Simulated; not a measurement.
# K4Ag2As2, a composed functional: a self-consistent calculation at fixed positions

Program: an electronic-structure code (development build), plane waves with its own PAW datasets. The cell is a known structure type with other elements put in, at an estimated volume. It was generated, and needn't be a real material.

## Input

Lengths are in Å, energies in eV and positions fractional. Keys for the starting density, mixing and convergence are left out.

```yaml
crystal:
  lattice:
    - [4.878958, 4.085226, 0.0]
    - [4.878958, -4.085226, 0.0]
    - [0.0, 0.0, -6.205547]
  atoms:
    - { symbol: K, position: [0.683, 0.963, 0.722] }
    - { symbol: K, position: [0.317, 0.037, 0.222] }
    - { symbol: K, position: [0.963, 0.683, 0.278] }
    - { symbol: K, position: [0.037, 0.317, 0.778] }
    - { symbol: Ag, position: [0.5052, 0.5052, 0.0] }
    - { symbol: Ag, position: [0.4948, 0.4948, 0.5] }
    - { symbol: As, position: [0.2158, 0.7842, 0.75] }
    - { symbol: As, position: [0.7842, 0.2158, 0.25] }
kpoints:
  mp_grid: { grid: [2, 2, 2], shift: [0, 0, 0] }
magnetization:
  spin_polarized: false
scf:
  occupations: { method: fermi_dirac }
hamiltonian:
  pseudopotentials: { kind: paw }
  xc:
    exchange: pbe
    correlation: pbe
    exx: { coeff: 0.406, omega: 0.337 }
basis:
  ecutwfc: 420
```

## Result

The hybrid ran on the mesh above. Its free energy and density were then corrected to a 3×3×3 mesh, by adding the change that a PBE run showed between the two meshes.

- Free energy: -31067.2198 eV per cell, -3883.4025 eV per atom (its zero depends on the PAW datasets)
- Valence electrons: 104
- k-points at the start of the run: 6
- Spin: not polarised

Electrons near each atom are the smooth valence density's integral over a sphere (radii in Å: K 1.40, Ag 1.40, As 1.40). The spheres may overlap, only waves up to 11 Å⁻¹ are summed, and the values aren't ionic charges.

| Atom | Electrons |
|---|---|
| K 1 | 7.84 |
| K 2 | 7.84 |
| K 3 | 7.84 |
| K 4 | 7.84 |
| Ag 5 | 17.98 |
| Ag 6 | 17.98 |
| As 7 | 13.91 |
| As 8 | 13.91 |

Long-wave Fourier components of the smooth valence density, as the integral over the cell of the density times exp(-iG·r), in electrons:

| h k l | d, Å | Re | Im |
|---|---|---|---|
| 0 1 0 | 6.264 | -19.9 | 0.00 |
| 1 0 0 | 6.264 | -19.9 | 0.00 |
| 1 1 0 | 4.879 | 41.2 | 0.00 |
| 0 1 1 | 4.409 | -15.5 | -1.59 |
| 0 1 -1 | 4.409 | 15.5 | -1.59 |
| 1 0 1 | 4.409 | 15.5 | -1.59 |
| 1 0 -1 | 4.409 | -15.5 | -1.59 |
| 1 -1 0 | 4.085 | 3.37 | 0.00 |
| 1 1 1 | 3.836 | 0.00 | -5.28 |
| 1 1 -1 | 3.836 | 0.00 | -5.28 |
| 1 -1 1 | 3.412 | -12.5 | 0.00 |
| 1 -1 -1 | 3.412 | 12.5 | 0.00 |
| 0 2 0 | 3.132 | 9.77 | 0.00 |
| 2 0 0 | 3.132 | 9.77 | 0.00 |

This state isn't known to be the ground state.
